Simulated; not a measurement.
# Tl2Sb6NaMo, r2SCAN: a self-consistent calculation at fixed positions

Program: an electronic-structure code (development build), plane waves with its own PAW datasets. The cell is a known structure type with other elements put in, at an estimated volume. It was generated, and needn't be a real material.

## Input

Lengths are in Å, energies in eV and positions fractional. Keys for the starting density, mixing and convergence are left out.

```yaml
crystal:
  lattice:
    - [0.0, 5.03681164, 5.03681164]
    - [5.03681164, 0.0, 5.03681164]
    - [5.03681164, 5.03681164, 0.0]
  atoms:
    - { symbol: Tl, position: [0.25, 0.25, 0.25] }
    - { symbol: Tl, position: [0.75, 0.75, 0.75] }
    - { symbol: Sb, position: [0.765, 0.235, 0.235] }
    - { symbol: Sb, position: [0.235, 0.765, 0.235] }
    - { symbol: Sb, position: [0.235, 0.765, 0.765] }
    - { symbol: Sb, position: [0.765, 0.235, 0.765] }
    - { symbol: Sb, position: [0.235, 0.235, 0.765] }
    - { symbol: Sb, position: [0.765, 0.765, 0.235] }
    - { symbol: Na, position: [0.5, 0.5, 0.5] }
    - { symbol: Mo, position: [0.0, 0.0, 0.0] }
kpoints:
  mp_grid: { grid: [3, 3, 3], shift: [0.0, 0.0, 0.0] }
magnetization:
  spin_polarized: false
scf:
  occupations: { method: tetrahedron }
  lower_state_search: "off"
hamiltonian:
  pseudopotentials: { kind: paw }
  xc: r2scan
basis:
  ecutwfc: 500
```

## Result

- Free energy: -68359.9008 eV per cell, -6835.9901 eV per atom (its zero depends on the PAW datasets)
- Valence electrons: 139
- k-points at the start of the run: 4
- Spin: not polarised

Electrons near each atom are the smooth valence density's integral over a sphere (radii in Å: Tl 1.40, Sb 1.40, Na 1.40, Mo 1.40). The spheres may overlap, only waves up to 11 Å⁻¹ are summed, and the values aren't ionic charges.

| Atom | Electrons |
|---|---|
| Tl 1 | 11.21 |
| Tl 2 | 11.21 |
| Sb 3 | 13.24 |
| Sb 4 | 13.24 |
| Sb 5 | 13.24 |
| Sb 6 | 13.24 |
| Sb 7 | 13.24 |
| Sb 8 | 13.24 |
| Na 9 | 8.84 |
| Mo 10 | 14.02 |

Long-wave Fourier components of the smooth valence density, as its integral over the cell times exp(-iG·r), in electrons:

| h k l | d, Å | Re | Im |
|---|---|---|---|
| 0 0 1 | 5.816 | 10.9 | 0.00 |
| 0 1 0 | 5.816 | 10.9 | 0.00 |
| 1 0 0 | 5.816 | 10.9 | 0.00 |
| 1 1 1 | 5.816 | 10.9 | 0.00 |
| 0 1 1 | 5.037 | 23.5 | 0.00 |
| 1 0 1 | 5.037 | 23.5 | 0.00 |
| 1 1 0 | 5.037 | 23.5 | 0.00 |
| 0 1 -1 | 3.562 | 13.2 | 0.00 |
| 1 0 -1 | 3.562 | 13.2 | 0.00 |
| 1 1 2 | 3.562 | 13.2 | 0.00 |
| 1 2 1 | 3.562 | 13.2 | 0.00 |
| 1 -1 0 | 3.562 | 13.2 | 0.00 |
| 2 1 1 | 3.562 | 13.2 | 0.00 |
| 0 1 2 | 3.037 | -0.23 | 0.00 |

This state isn't known to be the ground state.
